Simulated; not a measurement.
# ErNi2Si2, PBE: a self-consistent calculation at fixed positions

Program: an electronic-structure code (development build), plane waves with its own PAW datasets. The cell matches entry 2211527 of the Crystallography Open Database, at 0.968 times its volume per atom.

## Input

Lengths are in Å, energies in eV and positions fractional. Keys for the starting density, mixing and convergence are left out.

```yaml
crystal:
  lattice:
    - [-1.95033938, 1.95033938, 4.72016654]
    - [1.95033938, -1.95033938, 4.72016654]
    - [1.95033938, 1.95033938, -4.72016654]
  atoms:
    - { symbol: Er, position: [0.0, 0.0, 0.0], spin: 3.0 }
    - { symbol: Ni, position: [0.75, 0.25, 0.5], spin: 2.0 }
    - { symbol: Ni, position: [0.25, 0.75, 0.5], spin: 2.0 }
    - { symbol: Si, position: [0.3745, 0.3745, 0.0] }
    - { symbol: Si, position: [0.6255, 0.6255, 0.0] }
kpoints:
  mp_grid: { grid: [5, 5, 6], shift: [0.5, 0.5, 0.5] }
magnetization:
  spin_polarized: true
scf:
  occupations: { method: fermi_dirac, width: 0.052 }
hamiltonian:
  pseudopotentials: { kind: paw }
  xc: pbe
basis:
  ecutwfc: 420
```

## Result

- Free energy: -25042.1944 eV per cell, -5008.4389 eV per atom (its zero depends on the PAW datasets)
- Energy extrapolated to zero smearing: -25042.1647 eV per cell
- Valence electrons: 66
- k-points at the start of the run: 75 (the crystal's symmetry wasn't imposed)
- Spin: collinear
- Total spin moment of the cell: about 2.7 μB

Electrons near each atom are the smooth valence density's integral over a sphere (radii in Å: Er 1.40, Ni 1.38, Si 1.40). The spheres may overlap, only waves up to 11 Å⁻¹ are summed, and the values aren't ionic charges. The spin moments are the program's own, from other spheres that don't overlap.

| Atom | Electrons | Spin moment, μB |
|---|---|---|
| Er 1 | 20.00 | 2.67 |
| Ni 2 | 18.14 | 0.01 |
| Ni 3 | 18.14 | 0.01 |
| Si 4 | 3.86 | 0.00 |
| Si 5 | 3.86 | 0.00 |

Long-wave Fourier components of the smooth valence density, as its integral over the cell times exp(-iG·r), in electrons:

| h k l | d, Å | Re | Im |
|---|---|---|---|
| 1 1 -1 | 4.720 | -13.8 | 0.00 |
| 0 1 0 | 3.605 | 13.7 | 0.00 |
| 0 1 -1 | 3.605 | 13.7 | 0.00 |
| 1 0 0 | 3.605 | 13.7 | 0.00 |
| 1 0 -1 | 3.605 | 13.7 | 0.00 |
| 0 0 1 | 2.758 | -10.9 | 0.00 |
| 1 -1 0 | 2.758 | -10.9 | 0.00 |
| 1 2 -2 | 2.449 | 13.1 | 0.00 |
| 1 2 -1 | 2.449 | 13.1 | 0.00 |
| 2 1 -2 | 2.449 | 13.1 | 0.00 |
| 2 1 -1 | 2.449 | 13.1 | 0.00 |
| 0 2 -1 | 2.381 | 35.9 | 0.00 |
| 1 1 0 | 2.381 | 35.9 | 0.00 |
| 1 1 -2 | 2.381 | 35.9 | 0.00 |

This state isn't known to be the ground state. An open f shell has many self-consistent states, and a run often ends in a higher one.
